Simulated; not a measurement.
# TeIBi, r2SCAN: a self-consistent calculation at fixed positions

Program: an electronic-structure code (development build), plane waves with its own PAW datasets. The cell is strained, with displaced atoms. It was generated, and needn't be a real material.

## Input

Lengths are in Å, energies in eV and positions fractional. Keys for the starting density, mixing and convergence are left out.

```yaml
crystal:
  lattice:
    - [4.323215, 0.063138, 0.032572]
    - [-2.106928, 3.711338, -0.082719]
    - [0.051226, -0.120642, 6.663145]
  atoms:
    - { symbol: Te, position: [0.722882, 0.316888, 0.408407] }
    - { symbol: I, position: [0.379985, 0.681234, 0.708204] }
    - { symbol: Bi, position: [0.016887, 0.032208, 0.021409] }
kpoints:
  mp_grid: { grid: [5, 5, 3], shift: [0.0, 0.5, 0.5] }
magnetization:
  spin_polarized: false
scf:
  occupations: { method: fermi_dirac }
  lower_state_search: "off"
hamiltonian:
  pseudopotentials: { kind: paw }
  xc: r2scan
basis:
  ecutwfc: 500
```

## Result

- Free energy: -26933.0382 eV per cell, -8977.6794 eV per atom (its zero depends on the PAW datasets)
- Energy extrapolated to zero smearing: -26933.0189 eV per cell
- Valence electrons: 48
- k-points at the start of the run: 38
- Spin: not polarised

Electrons near each atom are the smooth valence density's integral over a sphere (radii in Å: Te 1.40, I 1.40, Bi 1.40). The spheres may overlap, only waves up to 11 Å⁻¹ are summed, and the values aren't ionic charges.

| Atom | Electrons |
|---|---|
| Te 1 | 13.97 |
| I 2 | 15.03 |
| Bi 3 | 12.59 |

Long-wave Fourier components of the smooth valence density, as the integral over the cell of the density times exp(-iG·r), in electrons:

| h k l | d, Å | Re | Im |
|---|---|---|---|
| 0 0 1 | 6.659 | -3.07 | 5.00 |
| 1 0 0 | 3.791 | -0.99 | 1.77 |
| 0 1 0 | 3.740 | -0.10 | -1.25 |
| 1 -1 0 | 3.695 | -3.41 | 5.94 |
| 0 0 2 | 3.330 | 2.96 | 1.63 |
| 0 1 -1 | 3.312 | 27.9 | 6.79 |
| 1 0 -1 | 3.300 | -0.57 | 0.52 |
| 1 0 1 | 3.288 | 24.4 | -15.2 |
| 1 -1 1 | 3.275 | 3.44 | 2.98 |
| 0 1 1 | 3.212 | -1.84 | 0.22 |
| 1 -1 -1 | 3.188 | 28.5 | 2.68 |
| 0 1 -2 | 2.533 | -2.28 | -8.14 |
| 1 -1 2 | 2.513 | 13.9 | -14.5 |
| 1 0 -2 | 2.507 | 21.0 | 7.33 |

This state isn't known to be the ground state.
